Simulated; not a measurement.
# CoSGeCa, PBE: a self-consistent calculation at fixed positions

Program: an electronic-structure code (development build), plane waves with its own PAW datasets. The cell is a known structure type with other elements put in, at an estimated volume. It was generated, and needn't be a real material.

## Input

Lengths are in Å, energies in eV and positions fractional. Keys for the starting density, mixing and convergence are left out.

```yaml
crystal:
  lattice:
    - [2.17548505, 3.76804528, 0.0]
    - [-2.17548505, 3.76804528, 0.0]
    - [0.0, 0.0, 5.0308323]
  atoms:
    - { symbol: Co, position: [0.6667, 0.6666, 0.5652], spin: 3, spin_axis: [1.0, 0.0, 0.0] }
    - { symbol: S, position: [0.6667, 0.6666, 0.9293] }
    - { symbol: Ge, position: [0.3333, 0.3334, 0.4243] }
    - { symbol: Ca, position: [0.0, 0.0, 0.0] }
kpoints:
  mp_grid: { grid: [5, 5, 4], shift: [0.0, 0.0, 0.0] }
magnetization:
  noncollinear: true
  spin_orbit: false
  spin_spiral: { q: [0.088, -0.467, -0.474] }
scf:
  occupations: { method: fermi_dirac }
hamiltonian:
  pseudopotentials: { kind: paw }
  xc: pbe
basis:
  ecutwfc: 420
```

## Result

- Free energy: -12141.0065 eV per cell, -3035.2516 eV per atom (its zero depends on the PAW datasets)
- Energy extrapolated to zero smearing: -12140.9678 eV per cell
- Valence electrons: 47
- k-points at the start of the run: 51
- Spin: spinor wavefunctions, with every site's spin moment under 0.01 μB

Electrons near each atom are the smooth valence density's integral over a sphere (radii in Å: Co 1.39, S 1.32, Ge 1.40, Ca 1.40). The spheres may overlap, only waves up to 11 Å⁻¹ are summed, and the values aren't ionic charges.

| Atom | Electrons |
|---|---|
| Co 1 | 17.13 |
| S 2 | 6.05 |
| Ge 3 | 12.73 |
| Ca 4 | 8.66 |

Long-wave Fourier components of the smooth valence density, as its integral over the cell times exp(-iG·r), in electrons:

| h k l | d, Å | Re | Im |
|---|---|---|---|
| 0 0 1 | 5.031 | -12.7 | 2.49 |
| 0 1 0 | 3.768 | -7.53 | 5.83 |
| 1 0 0 | 3.768 | -7.51 | 5.83 |
| 1 1 0 | 3.768 | -7.51 | -5.83 |
| 0 1 1 | 3.016 | 5.27 | -1.39 |
| 0 1 -1 | 3.016 | 23.8 | 0.41 |
| 1 0 1 | 3.016 | 5.25 | -1.39 |
| 1 0 -1 | 3.016 | 23.7 | 0.41 |
| 1 1 1 | 3.016 | 23.7 | -0.41 |
| 1 1 -1 | 3.016 | 5.25 | 1.38 |
| 0 0 2 | 2.515 | 18.8 | 0.13 |
| 1 2 0 | 2.175 | 23.1 | 0.00 |
| 1 -1 0 | 2.175 | 23.1 | 0.00 |
| 2 1 0 | 2.175 | 23.1 | 0.00 |

This state isn't known to be the ground state.
